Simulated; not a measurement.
# Cd2H4O4, r2SCAN: a self-consistent calculation at fixed positions

Program: an electronic-structure code (development build), plane waves with its own PAW datasets. The cell is strained, with displaced atoms. It was generated, and needn't be a real material.

## Input

Lengths are in Å, energies in eV and positions fractional. Keys for the starting density, mixing and convergence are left out.

```yaml
crystal:
  lattice:
    - [-0.126523, 0.032442, 3.44256]
    - [5.708318, -0.164842, -0.059118]
    - [2.642135, 5.264264, 1.736506]
  atoms:
    - { symbol: Cd, position: [0.850137, 0.853871, 0.298618], spin: 0.1 }
    - { symbol: Cd, position: [0.154567, 0.152146, 0.699525], spin: 0.1 }
    - { symbol: H, position: [0.158699, 0.68315, 0.670316], spin: 0.1 }
    - { symbol: H, position: [0.833744, 0.352714, 0.332453], spin: 0.1 }
    - { symbol: H, position: [0.832089, 0.498015, 0.001798], spin: 0.1 }
    - { symbol: O, position: [0.484786, 0.1116, 0.002424], spin: 0.1 }
    - { symbol: O, position: [0.213556, 0.596185, 0.560719], spin: 0.1 }
    - { symbol: O, position: [0.784385, 0.165506, 0.426477], spin: 0.1 }
    - { symbol: H, position: [0.232188, 0.667188, 0.001436], spin: 0.1 }
    - { symbol: O, position: [0.944743, 0.69872, 0.991298], spin: 0.1 }
kpoints:
  mp_grid: { grid: [6, 4, 4], shift: [0.5, 0.0, 0.0] }
magnetization:
  spin_polarized: true
scf:
  occupations: { method: fermi_dirac, width: 0.0223 }
hamiltonian:
  pseudopotentials: { kind: paw }
  xc: r2scan
basis:
  ecutwfc: 500
total_charge: 1.0
```

## Result

- Free energy: -18878.7666 eV per cell, -1887.8767 eV per atom (its zero depends on the PAW datasets)
- Energy extrapolated to zero smearing: -18878.7666 eV per cell
- Valence electrons: 67
- k-points at the start of the run: 48
- Spin: collinear
- Total spin moment of the cell: about 1.0 μB

Electrons near each atom are the smooth valence density's integral over a sphere (radii in Å: Cd 1.40, H 0.66, O 0.95). The spheres may overlap, only waves up to 11 Å⁻¹ are summed, and the values aren't ionic charges. The spin moments are the program's own, from other spheres that don't overlap.

| Atom | Electrons | Spin moment, μB |
|---|---|---|
| Cd 1 | 18.55 | 0.01 |
| Cd 2 | 18.50 | 0.01 |
| H 3 | 1.05 | 0.00 |
| H 4 | 1.05 | 0.00 |
| H 5 | 0.64 | 0.00 |
| O 6 | 5.34 | 0.88 |
| O 7 | 5.78 | 0.01 |
| O 8 | 5.80 | 0.01 |
| H 9 | 0.89 | 0.00 |
| O 10 | 5.80 | 0.00 |

Long-wave Fourier components of the smooth valence density, as its integral over the cell times exp(-iG·r), in electrons:

| h k l | d, Å | Re | Im |
|---|---|---|---|
| 0 0 1 | 5.323 | -9.14 | -0.26 |
| 0 1 0 | 5.143 | 19.1 | 0.29 |
| 0 1 1 | 4.909 | 18.5 | 0.23 |
| 1 0 1 | 3.290 | 19.6 | 1.35 |
| 1 0 0 | 3.259 | 19.2 | 0.86 |
| 0 1 -1 | 3.091 | -19.2 | 6.18 |
| 1 -1 0 | 3.007 | 15.5 | -1.85 |
| 0 1 2 | 2.939 | -20.0 | 5.49 |
| 1 1 1 | 2.886 | 12.8 | -1.22 |
| 0 2 1 | 2.848 | 24.8 | 0.37 |
| 1 -1 1 | 2.669 | -4.02 | -12.0 |
| 0 0 2 | 2.662 | -6.36 | 0.52 |
| 0 2 0 | 2.572 | -10.5 | -13.7 |
| 1 -1 -1 | 2.571 | -5.63 | -12.1 |

This state isn't known to be the ground state.
